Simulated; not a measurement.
# Sn4Pd4Gd4, PBE: a self-consistent calculation at fixed positions

Program: an electronic-structure code (development build), plane waves with its own PAW datasets. The cell is disordered. It was generated, and needn't be a real material.

## Input

Lengths are in Å, energies in eV and positions fractional. Keys for the starting density, mixing and convergence are left out.

```yaml
crystal:
  lattice:
    - [6.28033, -0.180097, -0.169548]
    - [-1.039544, 7.201605, -0.185511]
    - [-0.399856, -1.218251, 6.798864]
  atoms:
    - { symbol: Sn, position: [0.745566, 0.352929, 0.903071] }
    - { symbol: Sn, position: [0.716113, 0.30594, 0.279498] }
    - { symbol: Sn, position: [0.930589, 0.205948, 0.588] }
    - { symbol: Sn, position: [0.357756, 0.161445, 0.958785] }
    - { symbol: Pd, position: [0.85111, 0.561393, 0.62578] }
    - { symbol: Pd, position: [0.629785, 0.983821, 0.741056] }
    - { symbol: Pd, position: [0.595878, 0.725477, 0.406153] }
    - { symbol: Pd, position: [0.093742, 0.141519, 0.242254] }
    - { symbol: Gd, position: [0.175608, 0.878881, 0.523408] }
    - { symbol: Gd, position: [0.190185, 0.526401, 0.13029] }
    - { symbol: Gd, position: [0.797017, 0.775591, 0.036423] }
    - { symbol: Gd, position: [0.352682, 0.501275, 0.673934] }
kpoints:
  mp_grid: { grid: [3, 3, 3], shift: [0.0, 0.0, 0.5] }
magnetization:
  spin_polarized: false
scf:
  occupations: { method: fermi_dirac }
  lower_state_search: "off"
hamiltonian:
  pseudopotentials: { kind: paw }
  xc: pbe
basis:
  ecutwfc: 420
```

## Result

- Free energy: -89291.9853 eV per cell, -7440.9988 eV per atom (its zero depends on the PAW datasets)
- Energy extrapolated to zero smearing: -89290.2359 eV per cell
- Valence electrons: 200
- k-points at the start of the run: 14
- Spin: not polarised

Electrons near each atom are the smooth valence density's integral over a sphere (radii in Å: Sn 1.40, Pd 1.40, Gd 1.40). The spheres may overlap, only waves up to 11 Å⁻¹ are summed, and the values aren't ionic charges.

| Atom | Electrons |
|---|---|
| Sn 1 | 12.62 |
| Sn 2 | 12.35 |
| Sn 3 | 12.52 |
| Sn 4 | 12.40 |
| Pd 5 | 17.37 |
| Pd 6 | 17.36 |
| Pd 7 | 17.24 |
| Pd 8 | 17.32 |
| Gd 9 | 15.85 |
| Gd 10 | 15.91 |
| Gd 11 | 15.86 |
| Gd 12 | 15.86 |

Long-wave Fourier components of the smooth valence density, as its integral over the cell times exp(-iG·r), in electrons:

| h k l | d, Å | Re | Im |
|---|---|---|---|
| 0 1 0 | 7.015 | -10.3 | -3.23 |
| 0 0 1 | 6.746 | -12.8 | 8.34 |
| 1 0 0 | 6.152 | 6.93 | 18.7 |
| 0 1 -1 | 5.464 | 1.41 | -16.1 |
| 1 -1 0 | 5.133 | 7.01 | 8.68 |
| 1 0 -1 | 4.832 | 9.24 | 15.2 |
| 0 1 1 | 4.424 | -3.93 | -18.0 |
| 1 0 1 | 4.305 | -17.7 | -14.8 |
| 1 1 0 | 4.244 | -7.04 | -14.6 |
| 1 -1 1 | 4.199 | 7.67 | -26.0 |
| 1 1 -1 | 3.980 | -7.72 | 39.0 |
| 1 -1 -1 | 3.979 | -0.83 | 9.62 |
| 0 2 0 | 3.507 | -1.96 | -9.94 |
| 0 2 -1 | 3.417 | 4.78 | -32.9 |

This state isn't known to be the ground state.
